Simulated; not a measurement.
# CdSnNa2S4, a composed functional: a self-consistent calculation at fixed positions

Program: an electronic-structure code (development build), plane waves with its own PAW datasets. The cell is strained, with displaced atoms. It was generated, and needn't be a real material.

## Input

Lengths are in Å, energies in eV and positions fractional. Keys for the starting density, mixing and convergence are left out.

```yaml
crystal:
  lattice:
    - [4.671598, 4.775938, -0.007784]
    - [4.60404, -4.709376, 0.004038]
    - [4.646801, 0.039199, -4.658453]
  atoms:
    - { symbol: Cd, position: [0.002144, 0.996465, 0.502533] }
    - { symbol: Sn, position: [0.253974, 0.74413, 0.003483] }
    - { symbol: Na, position: [0.799023, 0.211896, 0.989745] }
    - { symbol: Na, position: [0.540298, 0.457114, 0.498046] }
    - { symbol: S, position: [0.609231, 0.850139, 0.976457] }
    - { symbol: S, position: [0.145324, 0.382224, 0.026114] }
    - { symbol: S, position: [0.3245, 0.080917, 0.569921] }
    - { symbol: S, position: [0.912653, 0.66617, 0.437943] }
kpoints:
  mp_grid: { grid: [4, 4, 4], shift: [0.5, 0.5, 0.0] }
magnetization:
  spin_polarized: false
scf:
  occupations: { method: gaussian, width: 0.0557 }
  lower_state_search: "off"
hamiltonian:
  pseudopotentials: { kind: paw }
  xc: { exchange: r2scan, correlation: pbe }
basis:
  ecutwfc: 500
```

## Result

- Free energy: -20914.8109 eV per cell, -2614.3514 eV per atom (its zero depends on the PAW datasets)
- Energy extrapolated to zero smearing: -20914.8109 eV per cell
- Valence electrons: 76
- k-points at the start of the run: 32
- Spin: not polarised

Electrons near each atom are the smooth valence density's integral over a sphere (radii in Å: Cd 1.40, Sn 1.40, Na 1.40, S 1.32). The spheres may overlap, only waves up to 11 Å⁻¹ are summed, and the values aren't ionic charges.

| Atom | Electrons |
|---|---|
| Cd 1 | 18.75 |
| Sn 2 | 12.38 |
| Na 3 | 8.19 |
| Na 4 | 8.34 |
| S 5 | 5.44 |
| S 6 | 5.42 |
| S 7 | 5.43 |
| S 8 | 5.43 |

Long-wave Fourier components of the smooth valence density, as the integral over the cell of the density times exp(-iG·r), in electrons:

| h k l | d, Å | Re | Im |
|---|---|---|---|
| 1 0 1 | 5.436 | -9.14 | -7.72 |
| 1 0 0 | 5.419 | 12.9 | -4.59 |
| 0 1 0 | 5.377 | 12.1 | 4.35 |
| 0 1 1 | 5.376 | -8.28 | 8.44 |
| 1 -1 0 | 4.742 | 6.93 | 0.19 |
| 0 0 1 | 4.657 | -5.40 | 0.56 |
| 1 1 1 | 4.638 | -5.51 | -0.29 |
| 2 0 1 | 3.340 | -34.9 | -4.04 |
| 1 -1 1 | 3.327 | -34.7 | 20.1 |
| 1 -1 -1 | 3.318 | -34.5 | 20.1 |
| 0 2 1 | 3.292 | -35.2 | 3.96 |
| 1 1 2 | 3.290 | 25.3 | -0.03 |
| 1 1 0 | 3.282 | 25.2 | -0.64 |
| 2 -1 1 | 2.863 | -11.6 | -2.18 |

This state isn't known to be the ground state.
